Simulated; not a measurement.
# CB2TbNi2, a composed functional: a self-consistent calculation at fixed positions

Program: an electronic-structure code (development build), plane waves with its own PAW datasets. The cell is strained, with displaced atoms. It was generated, and needn't be a real material.

## Input

Lengths are in Å, energies in eV and positions fractional. Keys for the starting density, mixing and convergence are left out.

```yaml
crystal:
  lattice:
    - [-0.031547, 3.547585, -0.047094]
    - [3.510212, -0.031547, 0.017576]
    - [1.713449, 1.82737, -5.172769]
  atoms:
    - { symbol: C, position: [0.006164, 0.994805, 0.001598] }
    - { symbol: B, position: [0.158306, 0.144549, 0.71238] }
    - { symbol: B, position: [0.85951, 0.839855, 0.279525] }
    - { symbol: Tb, position: [0.455856, 0.491142, 0.004115] }
    - { symbol: Ni, position: [0.744433, 0.257713, 0.506774] }
    - { symbol: Ni, position: [0.293302, 0.732545, 0.493942] }
kpoints:
  mp_grid: { grid: [5, 5, 4], shift: [0.0, 0.5, 0.0] }
magnetization:
  spin_polarized: false
scf:
  occupations: { method: fermi_dirac }
  lower_state_search: standard
hamiltonian:
  pseudopotentials: { kind: paw }
  xc: { exchange: r2scan, correlation: pbe }
basis:
  ecutwfc: 500
```

## Result

- Free energy: -22207.3114 eV per cell, -3701.2186 eV per atom (its zero depends on the PAW datasets)
- Energy extrapolated to zero smearing: -22207.2556 eV per cell
- Valence electrons: 65
- k-points at the start of the run: 51
- Spin: not polarised

Electrons near each atom are the smooth valence density's integral over a sphere (radii in Å: C 1.06, B 1.15, Tb 1.40, Ni 1.38). The spheres may overlap, only waves up to 11 Å⁻¹ are summed, and the values aren't ionic charges.

| Atom | Electrons |
|---|---|
| C 1 | 4.40 |
| B 2 | 3.46 |
| B 3 | 3.59 |
| Tb 4 | 16.97 |
| Ni 5 | 18.26 |
| Ni 6 | 18.27 |

Long-wave Fourier components of the smooth valence density, as its integral over the cell times exp(-iG·r), in electrons:

| h k l | d, Å | Re | Im |
|---|---|---|---|
| 0 0 1 | 5.157 | -14.5 | -0.39 |
| 1 0 1 | 3.381 | -4.04 | -3.77 |
| 0 1 0 | 3.332 | -10.2 | -0.58 |
| 1 0 0 | 3.326 | -11.8 | -3.13 |
| 0 1 1 | 3.313 | -4.16 | -0.05 |
| 0 0 2 | 2.578 | 35.4 | -0.80 |
| 1 -1 0 | 2.517 | -10.1 | 5.41 |
| 1 0 2 | 2.502 | -11.2 | -2.11 |
| 1 1 1 | 2.473 | -11.2 | 5.17 |
| 0 1 -1 | 2.468 | -8.60 | -0.71 |
| 0 1 2 | 2.444 | -13.2 | -0.30 |
| 1 0 -1 | 2.436 | -4.32 | -3.32 |
| 1 -1 1 | 2.285 | 32.6 | -1.83 |
| 1 1 2 | 2.240 | 32.7 | 0.23 |

This state isn't known to be the ground state.
